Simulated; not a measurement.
# C8Sc6Rh2, PBE: a self-consistent calculation at fixed positions

Program: an electronic-structure code (development build), plane waves with its own PAW datasets. The cell is strained, with displaced atoms. It was generated, and needn't be a real material.

## Input

Lengths are in Å, energies in eV and positions fractional. Keys for the starting density, mixing and convergence are left out.

```yaml
crystal:
  lattice:
    - [5.498307, 0.021836, 0.077567]
    - [2.725261, -5.933305, 0.092133]
    - [1.448388, 0.052899, -5.482021]
  atoms:
    - { symbol: C, position: [0.302412, 0.24911, 0.926473] }
    - { symbol: C, position: [0.463942, 0.244277, 0.078838] }
    - { symbol: C, position: [0.711114, 0.738534, 0.069052] }
    - { symbol: C, position: [0.554521, 0.741573, 0.913993] }
    - { symbol: Sc, position: [0.312364, 0.364298, 0.485106] }
    - { symbol: Sc, position: [0.696431, 0.61554, 0.495035] }
    - { symbol: Sc, position: [0.750395, 0.009593, 0.750106] }
    - { symbol: Sc, position: [0.249586, 0.994708, 0.234358] }
    - { symbol: C, position: [0.057385, 0.755813, 0.427816] }
    - { symbol: C, position: [0.22246, 0.745573, 0.565604] }
    - { symbol: C, position: [0.946934, 0.265924, 0.591915] }
    - { symbol: C, position: [0.793707, 0.268375, 0.414707] }
    - { symbol: Rh, position: [0.273783, 0.996233, 0.739468] }
    - { symbol: Rh, position: [0.744038, 0.984625, 0.271887] }
    - { symbol: Sc, position: [0.198492, 0.622613, 0.002033] }
    - { symbol: Sc, position: [0.808554, 0.377527, 0.00224] }
kpoints:
  mp_grid: { grid: [4, 3, 3], shift: [0.0, 0.5, 0.0] }
magnetization:
  spin_polarized: false
scf:
  occupations: { method: fermi_dirac }
  lower_state_search: "off"
hamiltonian:
  pseudopotentials: { kind: paw }
  xc: pbe
basis:
  ecutwfc: 420
```

## Result

- Free energy: -27635.0009 eV per cell, -1727.1876 eV per atom (its zero depends on the PAW datasets)
- Energy extrapolated to zero smearing: -27634.9139 eV per cell
- Valence electrons: 132
- k-points at the start of the run: 19
- Spin: not polarised

Electrons near each atom are the smooth valence density's integral over a sphere (radii in Å: C 1.06, Sc 1.40, Rh 1.40). The spheres may overlap, only waves up to 11 Å⁻¹ are summed, and the values aren't ionic charges.

| Atom | Electrons |
|---|---|
| C 1 | 4.28 |
| C 2 | 4.30 |
| C 3 | 4.29 |
| C 4 | 4.32 |
| Sc 5 | 9.92 |
| Sc 6 | 10.03 |
| Sc 7 | 10.03 |
| Sc 8 | 10.05 |
| C 9 | 4.41 |
| C 10 | 4.37 |
| C 11 | 4.15 |
| C 12 | 4.13 |
| Rh 13 | 16.79 |
| Rh 14 | 16.76 |
| Sc 15 | 9.86 |
| Sc 16 | 9.97 |

Long-wave Fourier components of the smooth valence density, as its integral over the cell times exp(-iG·r), in electrons:

| h k l | d, Å | Re | Im |
|---|---|---|---|
| 0 1 0 | 5.943 | 21.0 | 0.69 |
| 0 0 1 | 5.501 | -1.95 | -1.01 |
| 1 0 0 | 4.874 | -3.42 | 0.53 |
| 1 1 0 | 4.862 | -2.54 | -1.22 |
| 1 0 1 | 4.148 | 11.8 | -2.58 |
| 1 1 1 | 4.102 | 14.8 | -0.97 |
| 0 1 -1 | 4.073 | -2.96 | -0.81 |
| 0 1 1 | 4.002 | -0.67 | 0.96 |
| 1 1 -1 | 3.310 | -12.7 | -1.11 |
| 1 0 -1 | 3.294 | -12.6 | -0.01 |
| 1 -1 0 | 3.186 | -2.26 | -1.37 |
| 1 2 0 | 3.176 | -2.35 | 2.48 |
| 0 2 0 | 2.972 | 15.5 | 2.53 |
| 1 -1 1 | 2.969 | -7.10 | -3.29 |

This state isn't known to be the ground state.
